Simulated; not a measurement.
# Co2N2, r2SCANh: a self-consistent calculation at fixed positions

Program: an electronic-structure code (development build), plane waves with its own PAW datasets. The cell is a known structure type with other elements put in, at an estimated volume. It was generated, and needn't be a real material.

## Input

Lengths are in Å, energies in eV and positions fractional. Keys for the starting density, mixing and convergence are left out.

```yaml
crystal:
  lattice:
    - [2.929713, 0.0, 0.0]
    - [-1.464857, 2.537209, 0.0]
    - [0.0, 0.0, 4.771367]
  atoms:
    - { symbol: Co, position: [0.6667, 0.3333, 0.5912], spin: 3.0 }
    - { symbol: Co, position: [0.3334, 0.6667, 0.0912], spin: 3.0 }
    - { symbol: "N", position: [0.6667, 0.3333, 0.9688] }
    - { symbol: "N", position: [0.3334, 0.6667, 0.4688] }
kpoints:
  mp_grid: { grid: [7, 7, 4], shift: [0, 0, 0] }
magnetization:
  spin_polarized: true
scf:
  occupations: { method: fermi_dirac }
hamiltonian:
  pseudopotentials: { kind: paw }
  xc: r2scanh
basis:
  ecutwfc: 500
```

## Result

- Free energy: -11028.3752 eV per cell, -2757.0938 eV per atom (its zero depends on the PAW datasets)
- Energy extrapolated to zero smearing: -11028.3545 eV per cell
- Valence electrons: 44
- k-points at the start of the run: 48
- Spin: collinear
- Total spin moment of the cell: about 2.1 μB

Electrons near each atom are the smooth valence density's integral over a sphere (radii in Å: Co 1.39, N 1.02). The spheres may overlap, only waves up to 11 Å⁻¹ are summed, and the values aren't ionic charges. The spin moments are the program's own, from other spheres that don't overlap.

| Atom | Electrons | Spin moment, μB |
|---|---|---|
| Co 1 | 18.30 | 0.99 |
| Co 2 | 18.30 | 0.99 |
| N 3 | 5.28 | -0.05 |
| N 4 | 5.28 | -0.05 |

Long-wave Fourier components of the smooth valence density, as the integral over the cell of the density times exp(-iG·r), in electrons:

| h k l | d, Å | Re | Im |
|---|---|---|---|
| 0 1 0 | 2.537 | -14.3 | 0.00 |
| 1 0 0 | 2.537 | -14.3 | 0.00 |
| 1 -1 0 | 2.537 | -14.3 | 0.00 |
| 0 0 2 | 2.386 | 14.1 | -17.9 |
| 0 1 1 | 2.240 | 10.7 | 11.0 |
| 0 1 -1 | 2.240 | -10.7 | 11.0 |
| 1 0 1 | 2.240 | -10.7 | -11.0 |
| 1 0 -1 | 2.240 | 10.7 | -11.0 |
| 1 -1 1 | 2.240 | 10.7 | 11.0 |
| 1 -1 -1 | 2.240 | -10.7 | 11.0 |
| 0 1 2 | 1.738 | -4.87 | 7.10 |
| 0 1 -2 | 1.738 | -4.87 | -7.10 |
| 1 0 2 | 1.738 | -4.87 | 7.10 |
| 1 0 -2 | 1.738 | -4.88 | -7.10 |

This state isn't known to be the ground state. A hybrid can settle in a wrong state on a partly filled d or f shell, so these values are doubtful.
